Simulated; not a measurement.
# Te2Au2Rb2, PBE: a self-consistent calculation at fixed positions

Program: an electronic-structure code (development build), plane waves with its own PAW datasets. The cell is disordered. It was generated, and needn't be a real material.

## Input

Lengths are in Å, energies in eV and positions fractional. Keys for the starting density, mixing and convergence are left out.

```yaml
crystal:
  lattice:
    - [5.423937, -0.27684, -0.892297]
    - [-0.385765, 5.976093, 0.254286]
    - [0.594486, -0.603953, 7.271056]
  atoms:
    - { symbol: Te, position: [0.867326, 0.560771, 0.886346] }
    - { symbol: Te, position: [0.540339, 0.829242, 0.098577] }
    - { symbol: Au, position: [0.744932, 0.882705, 0.598074] }
    - { symbol: Au, position: [0.223777, 0.74717, 0.417189] }
    - { symbol: Rb, position: [0.679626, 0.359808, 0.340839] }
    - { symbol: Rb, position: [0.304859, 0.196497, 0.785377] }
kpoints:
  mp_grid: { grid: [4, 3, 3], shift: [0.0, 0.5, 0.5] }
magnetization:
  spin_polarized: false
scf:
  occupations: { method: fermi_dirac }
  lower_state_search: "off"
hamiltonian:
  pseudopotentials: { kind: paw }
  xc: pbe
basis:
  ecutwfc: 420
```

## Result

- Free energy: -46793.9598 eV per cell, -7798.9933 eV per atom (its zero depends on the PAW datasets)
- Energy extrapolated to zero smearing: -46793.9085 eV per cell
- Valence electrons: 88
- k-points at the start of the run: 19
- Spin: not polarised

Electrons near each atom are the smooth valence density's integral over a sphere (radii in Å: Te 1.40, Au 1.40, Rb 1.40). The spheres may overlap, only waves up to 11 Å⁻¹ are summed, and the values aren't ionic charges.

| Atom | Electrons |
|---|---|
| Te 1 | 13.99 |
| Te 2 | 13.97 |
| Au 3 | 17.64 |
| Au 4 | 17.65 |
| Rb 5 | 7.46 |
| Rb 6 | 7.46 |

Long-wave Fourier components of the smooth valence density, as the integral over the cell of the density times exp(-iG·r), in electrons:

| h k l | d, Å | Re | Im |
|---|---|---|---|
| 0 0 1 | 7.287 | -9.12 | 3.52 |
| 0 1 0 | 5.941 | 3.76 | 33.2 |
| 1 0 0 | 5.445 | -6.97 | 13.2 |
| 0 1 -1 | 4.734 | -17.3 | -9.15 |
| 1 0 -1 | 4.547 | 5.91 | -5.26 |
| 0 1 1 | 4.485 | -3.67 | -7.10 |
| 1 -1 0 | 4.289 | -10.2 | 0.50 |
| 1 0 1 | 4.198 | -14.1 | 16.2 |
| 1 1 0 | 3.786 | -13.6 | -1.70 |
| 1 -1 -1 | 3.738 | -3.80 | -20.9 |
| 1 -1 1 | 3.656 | 6.64 | 12.5 |
| 0 0 2 | 3.644 | 9.65 | 6.30 |
| 1 1 -1 | 3.495 | -13.7 | 3.75 |
| 1 1 1 | 3.239 | -25.6 | -39.0 |

This state isn't known to be the ground state.
